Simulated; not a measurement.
# Pd4Zr2, PBE0: a self-consistent calculation at fixed positions

Program: an electronic-structure code (development build), plane waves with its own PAW datasets. The cell is a known structure type with other elements put in, then strained and with its atoms displaced. It was generated, and needn't be a real material.

## Input

Lengths are in Å, energies in eV and positions fractional. Keys for the starting density, mixing and convergence are left out.

```yaml
crystal:
  lattice:
    - [0.077439, 3.805285, 3.750027]
    - [3.778323, 0.22875, 3.598716]
    - [3.65078, 3.526431, 0.356293]
  atoms:
    - { symbol: Pd, position: [0.635303, 0.590031, 0.609465] }
    - { symbol: Pd, position: [0.137296, 0.630669, 0.590734] }
    - { symbol: Pd, position: [0.663514, 0.599062, 0.135959] }
    - { symbol: Pd, position: [0.64026, 0.092458, 0.627863] }
    - { symbol: Zr, position: [0.037829, 0.003399, 0.974502] }
    - { symbol: Zr, position: [0.255693, 0.228195, 0.232542] }
kpoints:
  mp_grid: { grid: [3, 3, 3], shift: [0, 0, 0] }
magnetization:
  spin_polarized: false
scf:
  occupations: { method: fermi_dirac }
hamiltonian:
  pseudopotentials: { kind: paw }
  xc: pbe0
basis:
  ecutwfc: 420
```

## Result

The hybrid ran on the mesh above. Its free energy and density were then corrected to a 4×5×5 mesh, by adding the change that a PBE run showed between the two meshes.

- Free energy: -36270.6861 eV per cell, -6045.1143 eV per atom (its zero depends on the PAW datasets)
- Valence electrons: 96
- k-points at the start of the run: 14
- Spin: not polarised

Electrons near each atom are the smooth valence density's integral over a sphere (radii in Å: Pd 1.40, Zr 1.40). The spheres may overlap, only waves up to 11 Å⁻¹ are summed, and the values aren't ionic charges.

| Atom | Electrons |
|---|---|
| Pd 1 | 17.87 |
| Pd 2 | 17.90 |
| Pd 3 | 18.18 |
| Pd 4 | 18.04 |
| Zr 5 | 10.08 |
| Zr 6 | 10.10 |

Long-wave Fourier components of the smooth valence density, as the integral over the cell of the density times exp(-iG·r), in electrons:

| h k l | d, Å | Re | Im |
|---|---|---|---|
| 1 1 1 | 4.381 | -16.3 | -11.3 |
| 1 0 0 | 4.258 | -9.09 | 13.2 |
| 0 1 0 | 4.006 | -12.2 | 10.4 |
| 0 0 1 | 3.821 | -14.4 | 9.36 |
| 0 1 1 | 3.671 | 2.96 | -0.15 |
| 1 0 1 | 3.523 | 1.12 | -1.72 |
| 1 1 0 | 3.465 | 0.84 | -2.44 |
| 2 1 1 | 2.670 | 9.12 | -7.06 |
| 1 2 1 | 2.597 | 10.8 | -5.72 |
| 1 -1 0 | 2.568 | 8.61 | -5.29 |
| 1 1 2 | 2.517 | 9.19 | 4.30 |
| 1 0 -1 | 2.449 | 8.82 | -0.19 |
| 0 1 -1 | 2.310 | 7.94 | -5.84 |
| 1 2 2 | 2.250 | 19.8 | -11.7 |

This state isn't known to be the ground state.
